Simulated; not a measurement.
# Si2, r2SCAN: a self-consistent calculation at fixed positions

Program: an electronic-structure code (development build), plane waves with its own PAW datasets. The system is an isolated atom, molecule or cluster in a periodic box.

## Input

Lengths are in Å, energies in eV and positions fractional. Keys for the starting density, mixing and convergence are left out.

```yaml
crystal:
  lattice:
    - [9.575383, 0.0, 0.0]
    - [0.0, 13.028069, 0.0]
    - [0.0, 0.0, 10.296573]
  atoms:
    - { symbol: Si, position: [0.730392, 0.969967, 0.448295] }
    - { symbol: Si, position: [0.757415, 0.112685, 0.491733] }
kpoints:
  mp_grid: { grid: [1, 1, 1], shift: [0.0, 0.0, 0.0] }
magnetization:
  spin_polarized: false
scf:
  occupations: { method: fermi_dirac }
  lower_state_search: "off"
hamiltonian:
  pseudopotentials: { kind: paw }
  xc: r2scan
basis:
  ecutwfc: 500
```

## Result

- Free energy: -1271.1524 eV per cell, -635.5762 eV per atom (its zero depends on the PAW datasets)
- Energy extrapolated to zero smearing: -1271.0046 eV per cell
- Valence electrons: 8
- k-points at the start of the run: 1
- Spin: not polarised

Electrons near each atom are the smooth valence density's integral over a sphere (radii in Å: Si 1.40). The spheres may overlap, only waves up to 11 Å⁻¹ are summed, and the values aren't ionic charges.

| Atom | Electrons |
|---|---|
| Si 1 | 3.17 |
| Si 2 | 3.17 |

Long-wave Fourier components of the smooth valence density, as its integral over the cell times exp(-iG·r), in electrons:

| h k l | d, Å | Re | Im |
|---|---|---|---|
| 0 1 0 | 13.028 | 6.56 | -1.74 |
| 0 0 1 | 10.297 | -6.91 | -1.32 |
| 1 0 0 | 9.575 | -0.27 | 6.94 |
| 0 1 1 | 8.078 | -5.63 | 0.40 |
| 0 1 -1 | 8.078 | -5.69 | 2.73 |
| 1 1 0 | 7.716 | 1.25 | 5.55 |
| 1 -1 0 | 7.716 | -1.79 | 5.83 |
| 1 0 1 | 7.012 | 1.36 | -5.90 |
| 1 0 -1 | 7.012 | -0.92 | -6.11 |
| 0 2 0 | 6.514 | 3.49 | -2.00 |
| 1 1 1 | 6.174 | -0.15 | -4.67 |
| 1 1 -1 | 6.174 | -2.13 | -4.91 |
| 1 -1 1 | 6.174 | 2.62 | -4.96 |
| 1 -1 -1 | 6.174 | 0.56 | -5.11 |

This state isn't known to be the ground state.
